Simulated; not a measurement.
# Pd2Te2I2, BLYP: a self-consistent calculation at fixed positions

Program: an electronic-structure code (development build), plane waves with its own PAW datasets. The cell is a known structure type with other elements put in, then strained and with its atoms displaced. It was generated, and needn't be a real material.

## Input

Lengths are in Å, energies in eV and positions fractional. Keys for the starting density, mixing and convergence are left out.

```yaml
crystal:
  lattice:
    - [7.117533, -0.001587, 0.044627]
    - [0.406593, 5.745433, 3.711151]
    - [-1.08435, -1.034888, 3.787981]
  atoms:
    - { symbol: Pd, position: [0.764061, 0.508108, 0.626622] }
    - { symbol: Pd, position: [0.23416, 0.47818, 0.417228] }
    - { symbol: Te, position: [0.080192, 0.248302, 0.94982] }
    - { symbol: Te, position: [0.921745, 0.729682, 0.096092] }
    - { symbol: I, position: [0.658321, 0.196291, 0.22687] }
    - { symbol: I, position: [0.381441, 0.810543, 0.776563] }
kpoints:
  mp_grid: { grid: [3, 3, 5], shift: [0.0, 0.5, 0.0] }
magnetization:
  spin_polarized: false
scf:
  occupations: { method: fermi_dirac, width: 0.0209 }
  lower_state_search: "off"
hamiltonian:
  pseudopotentials: { kind: paw }
  xc: blyp
basis:
  ecutwfc: 420
```

## Result

- Free energy: -43030.9035 eV per cell, -7171.8173 eV per atom (its zero depends on the PAW datasets)
- Energy extrapolated to zero smearing: -43030.9003 eV per cell
- Valence electrons: 102
- k-points at the start of the run: 23
- Spin: not polarised

Electrons near each atom are the smooth valence density's integral over a sphere (radii in Å: Pd 1.40, Te 1.40, I 1.40). The spheres may overlap, only waves up to 11 Å⁻¹ are summed, and the values aren't ionic charges.

| Atom | Electrons |
|---|---|
| Pd 1 | 17.14 |
| Pd 2 | 17.13 |
| Te 3 | 13.98 |
| Te 4 | 14.01 |
| I 5 | 15.02 |
| I 6 | 15.02 |

Long-wave Fourier components of the smooth valence density, as its integral over the cell times exp(-iG·r), in electrons:

| h k l | d, Å | Re | Im |
|---|---|---|---|
| 1 0 0 | 6.800 | 8.49 | 2.27 |
| 0 1 0 | 6.519 | -23.4 | -1.70 |
| 1 1 0 | 5.087 | -5.89 | -3.13 |
| 1 -1 0 | 4.399 | -14.3 | 1.78 |
| 0 1 1 | 3.781 | 7.35 | -1.83 |
| 1 0 -1 | 3.778 | 6.48 | 6.15 |
| 0 0 1 | 3.750 | 2.23 | 0.04 |
| 1 -1 -1 | 3.642 | 5.17 | -0.85 |
| 2 0 0 | 3.400 | -17.4 | 0.54 |
| 0 2 0 | 3.260 | -11.7 | 0.07 |
| 2 1 0 | 3.211 | -14.0 | 5.95 |
| 1 2 0 | 3.120 | 11.6 | -4.92 |
| 1 1 1 | 3.047 | 34.9 | -4.41 |
| 1 1 -1 | 2.991 | -41.4 | -3.04 |

This state isn't known to be the ground state.
